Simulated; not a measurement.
# Sb4Mg2, r2SCAN with spin-orbit coupling: a self-consistent calculation at fixed positions

Program: an electronic-structure code (development build), plane waves with its own PAW datasets. The cell is a known structure type with other elements put in, then strained and with its atoms displaced. It was generated, and needn't be a real material.

## Input

Lengths are in Å, energies in eV and positions fractional. Keys for the starting density, mixing and convergence are left out.

```yaml
crystal:
  lattice:
    - [6.299401, 0.08877, -0.068286]
    - [0.08877, 6.445098, 0.016439]
    - [-0.045664, 0.010993, 4.233934]
  atoms:
    - { symbol: Sb, position: [0.300109, 0.312314, 0.023083] }
    - { symbol: Sb, position: [0.198962, 0.809763, 0.488579] }
    - { symbol: Sb, position: [0.693796, 0.710264, 0.983025] }
    - { symbol: Sb, position: [0.800278, 0.206115, 0.509323] }
    - { symbol: Mg, position: [0.000698, 0.999439, 0.98806] }
    - { symbol: Mg, position: [0.492099, 0.509991, 0.501877] }
kpoints:
  mp_grid: { grid: [3, 3, 4], shift: [0.5, 0.0, 0.5] }
magnetization:
  noncollinear: true
  spin_orbit: true
scf:
  occupations: { method: fermi_dirac }
hamiltonian:
  pseudopotentials: { kind: paw_fr }
  xc: r2scan
basis:
  ecutwfc: 500
```

## Result

- Free energy: -29803.5688 eV per cell, -4967.2615 eV per atom (its zero depends on the PAW datasets)
- Energy extrapolated to zero smearing: -29803.4875 eV per cell
- Valence electrons: 80
- k-points at the start of the run: 18
- Spin: spinor wavefunctions, with every site's spin moment under 0.01 μB

Electrons near each atom are the smooth valence density's integral over a sphere (radii in Å: Sb 1.40, Mg 1.40). The spheres may overlap, only waves up to 11 Å⁻¹ are summed, and the values aren't ionic charges.

| Atom | Electrons |
|---|---|
| Sb 1 | 13.02 |
| Sb 2 | 13.08 |
| Sb 3 | 13.02 |
| Sb 4 | 13.03 |
| Mg 5 | 9.20 |
| Mg 6 | 9.23 |

Long-wave Fourier components of the smooth valence density, as its integral over the cell times exp(-iG·r), in electrons:

| h k l | d, Å | Re | Im |
|---|---|---|---|
| 0 1 0 | 6.443 | 0.15 | 0.77 |
| 1 0 0 | 6.296 | -0.38 | -0.64 |
| 1 1 0 | 4.567 | 21.4 | -0.26 |
| 1 -1 0 | 4.442 | 20.9 | 1.96 |
| 0 0 1 | 4.233 | -0.18 | 0.13 |
| 1 0 -1 | 3.549 | 6.00 | -0.27 |
| 0 1 1 | 3.547 | 1.37 | 1.04 |
| 0 1 -1 | 3.529 | 3.69 | -0.31 |
| 1 0 1 | 3.478 | -1.17 | 0.78 |
| 0 2 0 | 3.222 | -15.1 | 2.75 |
| 2 0 0 | 3.148 | -14.8 | 0.04 |
| 1 1 -1 | 3.123 | -33.9 | 0.96 |
| 1 -1 -1 | 3.094 | 33.1 | 1.16 |
| 1 1 1 | 3.087 | -30.8 | 2.36 |

This state isn't known to be the ground state.
